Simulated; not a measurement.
# OBr, BLYP: a self-consistent calculation at fixed positions

Program: an electronic-structure code (development build), plane waves with its own PAW datasets. The cell is a known structure type with other elements put in, then strained and with its atoms displaced. It was generated, and needn't be a real material.

## Input

Lengths are in Å, energies in eV and positions fractional. Keys for the starting density, mixing and convergence are left out.

```yaml
crystal:
  lattice:
    - [3.424747, -0.025985, -0.023667]
    - [-0.025985, 3.330338, 0.065799]
    - [-0.023667, 0.065799, 3.186575]
  atoms:
    - { symbol: O, position: [0.99847, 0.995293, 0.995466] }
    - { symbol: Br, position: [0.501073, 0.508937, 0.496917] }
kpoints:
  mp_grid: { grid: [5, 5, 6], shift: [0.0, 0.0, 0.5] }
magnetization:
  spin_polarized: false
scf:
  occupations: { method: fermi_dirac }
  lower_state_search: "off"
hamiltonian:
  pseudopotentials: { kind: paw }
  xc: blyp
basis:
  ecutwfc: 420
```

## Result

- Free energy: -3358.4469 eV per cell, -1679.2235 eV per atom (its zero depends on the PAW datasets)
- Energy extrapolated to zero smearing: -3358.3823 eV per cell
- Valence electrons: 13
- k-points at the start of the run: 75
- Spin: not polarised

Electrons near each atom are the smooth valence density's integral over a sphere (radii in Å: O 0.95, Br 1.40). The spheres may overlap, only waves up to 11 Å⁻¹ are summed, and the values aren't ionic charges.

| Atom | Electrons |
|---|---|
| O 1 | 5.18 |
| Br 2 | 5.60 |

Long-wave Fourier components of the smooth valence density, as the integral over the cell of the density times exp(-iG·r), in electrons:

| h k l | d, Å | Re | Im |
|---|---|---|---|
| 1 0 0 | 3.424 | 1.33 | 0.07 |
| 0 1 0 | 3.328 | 1.39 | 0.32 |
| 0 0 1 | 3.184 | 1.48 | 0.07 |
| 1 -1 0 | 2.405 | 5.17 | 0.01 |
| 1 1 0 | 2.369 | 5.06 | 0.04 |
| 0 1 1 | 2.349 | 4.94 | 0.15 |
| 1 0 -1 | 2.348 | 4.97 | -0.10 |
| 1 0 1 | 2.316 | 4.88 | 0.15 |
| 0 1 -1 | 2.256 | 4.67 | -0.10 |
| 1 -1 -1 | 1.956 | 2.08 | -0.15 |
| 1 1 1 | 1.918 | 2.07 | 0.21 |
| 1 -1 1 | 1.884 | 2.06 | -0.02 |
| 1 1 -1 | 1.884 | 2.06 | 0.07 |
| 2 0 0 | 1.712 | 2.46 | 0.04 |

This state isn't known to be the ground state.
